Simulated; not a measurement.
# Er2Hg6, PBE: a self-consistent calculation at fixed positions

Program: an electronic-structure code (development build), plane waves with its own PAW datasets. The cell is a known structure type with other elements put in, then strained and with its atoms displaced. It was generated, and needn't be a real material.

## Input

Lengths are in Å, energies in eV and positions fractional. Keys for the starting density, mixing and convergence are left out.

```yaml
crystal:
  lattice:
    - [3.652073, 6.123847, -0.041858]
    - [-3.587604, 6.086626, 0.023633]
    - [-0.037167, -0.005972, 3.910601]
  atoms:
    - { symbol: Er, position: [0.330399, 0.367669, 0.200386], spin: 3.0 }
    - { symbol: Er, position: [0.683604, 0.658904, 0.789947], spin: 3.0 }
    - { symbol: Hg, position: [0.390897, 0.930866, 0.295371], spin: 0.0 }
    - { symbol: Hg, position: [0.105753, 0.289926, 0.773607], spin: 0.0 }
    - { symbol: Hg, position: [0.688627, 0.389628, 0.272203], spin: 0.0 }
    - { symbol: Hg, position: [0.590679, 0.124153, 0.726301], spin: 0.0 }
    - { symbol: Hg, position: [0.910107, 0.730458, 0.258602], spin: 0.0 }
    - { symbol: Hg, position: [0.292361, 0.63148, 0.762922], spin: 0.0 }
kpoints:
  mp_grid: { grid: [3, 3, 5], shift: [0.5, 0.0, 0.5] }
magnetization:
  spin_polarized: true
scf:
  occupations: { method: cold, width: 0.011 }
hamiltonian:
  pseudopotentials: { kind: paw }
  xc: pbe
basis:
  ecutwfc: 420
```

## Result

- Free energy: -107051.3195 eV per cell, -13381.4149 eV per atom (its zero depends on the PAW datasets)
- Energy extrapolated to zero smearing: -107051.3195 eV per cell
- Valence electrons: 164
- k-points at the start of the run: 23
- Spin: collinear
- Total spin moment of the cell: about 5.1 μB

Electrons near each atom are the smooth valence density's integral over a sphere (radii in Å: Er 1.40, Hg 1.40). The spheres may overlap, only waves up to 11 Å⁻¹ are summed, and the values aren't ionic charges. The spin moments are the program's own, from other spheres that don't overlap.

| Atom | Electrons | Spin moment, μB |
|---|---|---|
| Er 1 | 20.65 | 2.49 |
| Er 2 | 20.35 | 2.52 |
| Hg 3 | 18.75 | 0.01 |
| Hg 4 | 18.79 | 0.00 |
| Hg 5 | 18.85 | 0.00 |
| Hg 6 | 18.83 | 0.00 |
| Hg 7 | 18.76 | 0.00 |
| Hg 8 | 18.87 | 0.00 |

Long-wave Fourier components of the smooth valence density, as the integral over the cell of the density times exp(-iG·r), in electrons:

| h k l | d, Å | Re | Im |
|---|---|---|---|
| 1 0 0 | 6.255 | -28.4 | -3.03 |
| 0 1 0 | 6.198 | -27.3 | -0.90 |
| 1 1 0 | 6.105 | -22.5 | 6.19 |
| 0 0 1 | 3.910 | 3.56 | 0.62 |
| 1 -1 0 | 3.619 | 3.90 | -6.61 |
| 2 1 0 | 3.563 | 0.41 | -0.23 |
| 1 2 0 | 3.532 | -4.33 | -4.01 |
| 1 0 -1 | 3.342 | 3.24 | -4.25 |
| 0 1 1 | 3.329 | -10.5 | -2.11 |
| 1 1 -1 | 3.297 | -11.0 | 4.99 |
| 1 0 1 | 3.290 | 1.08 | -3.26 |
| 1 1 1 | 3.288 | 4.36 | -0.25 |
| 0 1 -1 | 3.286 | -9.12 | -0.17 |
| 2 0 0 | 3.127 | -21.6 | -0.75 |

This state isn't known to be the ground state. An open f shell has many self-consistent states, and a run often ends in a higher one.
